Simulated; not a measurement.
# Au8I4O4, r2SCAN: a self-consistent calculation at fixed positions

Program: an electronic-structure code (development build), plane waves with its own PAW datasets. The cell is a known structure type with other elements put in, at an estimated volume, with no exact symmetry. It was generated, and needn't be a real material.

## Input

Lengths are in Å, energies in eV and positions fractional. Keys for the starting density, mixing and convergence are left out.

```yaml
crystal:
  lattice:
    - [0.00924654, 6.42733306, 0.00063517]
    - [8.10561727, -3.20200827, -0.01822215]
    - [1.25600794, 0.00118906, -6.05497504]
  atoms:
    - { symbol: Au, position: [0.786057, 0.860047, 0.781947] }
    - { symbol: Au, position: [0.909336, 0.151579, 0.69533] }
    - { symbol: Au, position: [0.239986, 0.174986, 0.19804] }
    - { symbol: Au, position: [0.093316, 0.848212, 0.324569] }
    - { symbol: Au, position: [0.359908, 0.49833, 0.772368] }
    - { symbol: Au, position: [0.850823, 0.487212, 0.735648] }
    - { symbol: Au, position: [0.643991, 0.519779, 0.20419] }
    - { symbol: Au, position: [0.122113, 0.498267, 0.284303] }
    - { symbol: I, position: [0.452177, 0.24542, 0.662191] }
    - { symbol: I, position: [0.186235, 0.754884, 0.833822] }
    - { symbol: I, position: [0.546445, 0.767582, 0.326654] }
    - { symbol: I, position: [0.781201, 0.221518, 0.157832] }
    - { symbol: O, position: [0.655624, 0.618421, 0.816488] }
    - { symbol: O, position: [0.062998, 0.41923, 0.693858] }
    - { symbol: O, position: [0.342337, 0.382618, 0.176073] }
    - { symbol: O, position: [0.937941, 0.58647, 0.362262] }
kpoints:
  mp_grid: { grid: [3, 3, 3], shift: [0.0, 0.5, 0.0] }
magnetization:
  spin_polarized: false
scf:
  occupations: { method: cold, width: 0.0285 }
  lower_state_search: "off"
hamiltonian:
  pseudopotentials: { kind: paw }
  xc: r2scan
basis:
  ecutwfc: 500
```

## Result

- Free energy: -137671.3211 eV per cell, -8604.4576 eV per atom (its zero depends on the PAW datasets)
- Energy extrapolated to zero smearing: -137671.3209 eV per cell
- Valence electrons: 244
- k-points at the start of the run: 14
- Spin: not polarised

Electrons near each atom are the smooth valence density's integral over a sphere (radii in Å: Au 1.40, I 1.40, O 0.95). The spheres may overlap, only waves up to 11 Å⁻¹ are summed, and the values aren't ionic charges.

| Atom | Electrons |
|---|---|
| Au 1 | 18.18 |
| Au 2 | 17.99 |
| Au 3 | 18.64 |
| Au 4 | 17.84 |
| Au 5 | 18.47 |
| Au 6 | 18.61 |
| Au 7 | 18.16 |
| Au 8 | 18.39 |
| I 9 | 15.08 |
| I 10 | 15.06 |
| I 11 | 15.06 |
| I 12 | 15.02 |
| O 13 | 5.87 |
| O 14 | 6.05 |
| O 15 | 6.08 |
| O 16 | 5.92 |

Long-wave Fourier components of the smooth valence density, as its integral over the cell times exp(-iG·r), in electrons:

| h k l | d, Å | Re | Im |
|---|---|---|---|
| 0 1 0 | 7.938 | -43.2 | -1.35 |
| 0 0 1 | 6.052 | -2.36 | 3.18 |
| 1 0 0 | 5.963 | 18.4 | 2.22 |
| 1 -1 0 | 5.952 | 15.1 | 0.54 |
| 0 1 1 | 5.374 | -2.82 | -4.54 |
| 1 0 1 | 4.421 | -26.8 | 6.84 |
| 1 -1 -1 | 4.417 | 19.8 | -0.28 |
| 0 1 -1 | 4.397 | -2.86 | -2.54 |
| 1 0 -1 | 4.093 | 12.5 | -1.85 |
| 1 1 0 | 4.091 | 7.94 | 5.23 |
| 1 -1 1 | 4.089 | -7.57 | 1.12 |
| 1 -2 0 | 4.080 | 6.03 | 3.95 |
| 0 2 0 | 3.969 | -6.33 | 0.08 |
| 0 2 1 | 3.684 | -5.35 | 1.01 |

This state isn't known to be the ground state.
